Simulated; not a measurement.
# Nd2B4Ru6, PBE: a self-consistent calculation at fixed positions

Program: an electronic-structure code (development build), plane waves with its own PAW datasets. The cell matches entry 4331428 of the Crystallography Open Database, at 0.984 times its volume per atom.

## Input

Lengths are in Å, energies in eV and positions fractional. Keys for the starting density, mixing and convergence are left out.

```yaml
crystal:
  lattice:
    - [2.75403024, 4.77012161, 0.0]
    - [-2.75403024, 4.77012161, 2.99372735]
    - [5.50806049, 0.0, 2.99372735]
  atoms:
    - { symbol: Nd, position: [0.0, 0.0, 0.0], spin: 3.0 }
    - { symbol: Nd, position: [0.5, 0.5, 0.5], spin: 3.0 }
    - { symbol: B, position: [0.0, 0.6667, 0.3333], spin: 0.0 }
    - { symbol: B, position: [0.5, 0.1667, 0.8333], spin: 0.0 }
    - { symbol: B, position: [0.49995, 0.83335, 0.16665], spin: 0.0 }
    - { symbol: B, position: [0.99995, 0.33335, 0.66665], spin: 0.0 }
    - { symbol: Ru, position: [0.0, 0.0, 0.5], spin: 2.0 }
    - { symbol: Ru, position: [0.5, 0.5, 0.0], spin: 2.0 }
    - { symbol: Ru, position: [0.25, 0.25, 0.25], spin: 2.0 }
    - { symbol: Ru, position: [0.75, 0.75, 0.75], spin: 2.0 }
    - { symbol: Ru, position: [0.0, 0.5, 0.0], spin: 2.0 }
    - { symbol: Ru, position: [0.5, 0.0, 0.5], spin: 2.0 }
kpoints:
  mp_grid: { grid: [5, 4, 4], shift: [0.0, 0.5, 0.5] }
magnetization:
  spin_polarized: true
scf:
  occupations: { method: methfessel_paxton, width: 0.0866 }
hamiltonian:
  pseudopotentials: { kind: paw }
  xc: pbe
basis:
  ecutwfc: 420
```

## Result

- Free energy: -50562.7004 eV per cell, -4213.5584 eV per atom (its zero depends on the PAW datasets)
- Energy extrapolated to zero smearing: -50562.7004 eV per cell
- Valence electrons: 136
- k-points at the start of the run: 40
- Spin: collinear
- Total spin moment of the cell: about 5.2 μB

Electrons near each atom are the smooth valence density's integral over a sphere (radii in Å: Nd 1.40, B 1.15, Ru 1.40). The spheres may overlap, only waves up to 11 Å⁻¹ are summed, and the values aren't ionic charges. The spin moments are the program's own, from other spheres that don't overlap.

| Atom | Electrons | Spin moment, μB |
|---|---|---|
| Nd 1 | 11.72 | 3.07 |
| Nd 2 | 11.72 | 3.07 |
| B 3 | 3.20 | 0.01 |
| B 4 | 3.20 | 0.01 |
| B 5 | 3.20 | 0.01 |
| B 6 | 3.20 | 0.01 |
| Ru 7 | 15.54 | -0.22 |
| Ru 8 | 15.54 | -0.22 |
| Ru 9 | 15.54 | -0.17 |
| Ru 10 | 15.54 | -0.17 |
| Ru 11 | 15.54 | -0.18 |
| Ru 12 | 15.54 | -0.18 |

Long-wave Fourier components of the smooth valence density, as its integral over the cell times exp(-iG·r), in electrons:

| h k l | d, Å | Re | Im |
|---|---|---|---|
| 1 1 0 | 4.770 | -10.2 | 0.00 |
| 0 1 -1 | 4.770 | -10.2 | 0.00 |
| 1 0 1 | 4.770 | -10.2 | 0.00 |
| 0 1 1 | 2.994 | -39.1 | 0.00 |
| 1 2 -1 | 2.754 | -1.65 | 0.00 |
| 2 1 1 | 2.754 | -1.65 | 0.00 |
| 1 -1 2 | 2.754 | -1.65 | 0.00 |
| 1 2 1 | 2.536 | 24.4 | 0.00 |
| 1 0 -1 | 2.536 | 24.4 | 0.00 |
| 0 0 2 | 2.536 | 24.4 | 0.00 |
| 0 2 0 | 2.536 | 24.4 | 0.00 |
| 1 1 2 | 2.536 | 24.4 | 0.00 |
| 1 -1 0 | 2.536 | 24.4 | 0.00 |
| 2 2 0 | 2.385 | 52.2 | 0.00 |

This state isn't known to be the ground state. An open f shell has many self-consistent states, and a run often ends in a higher one.
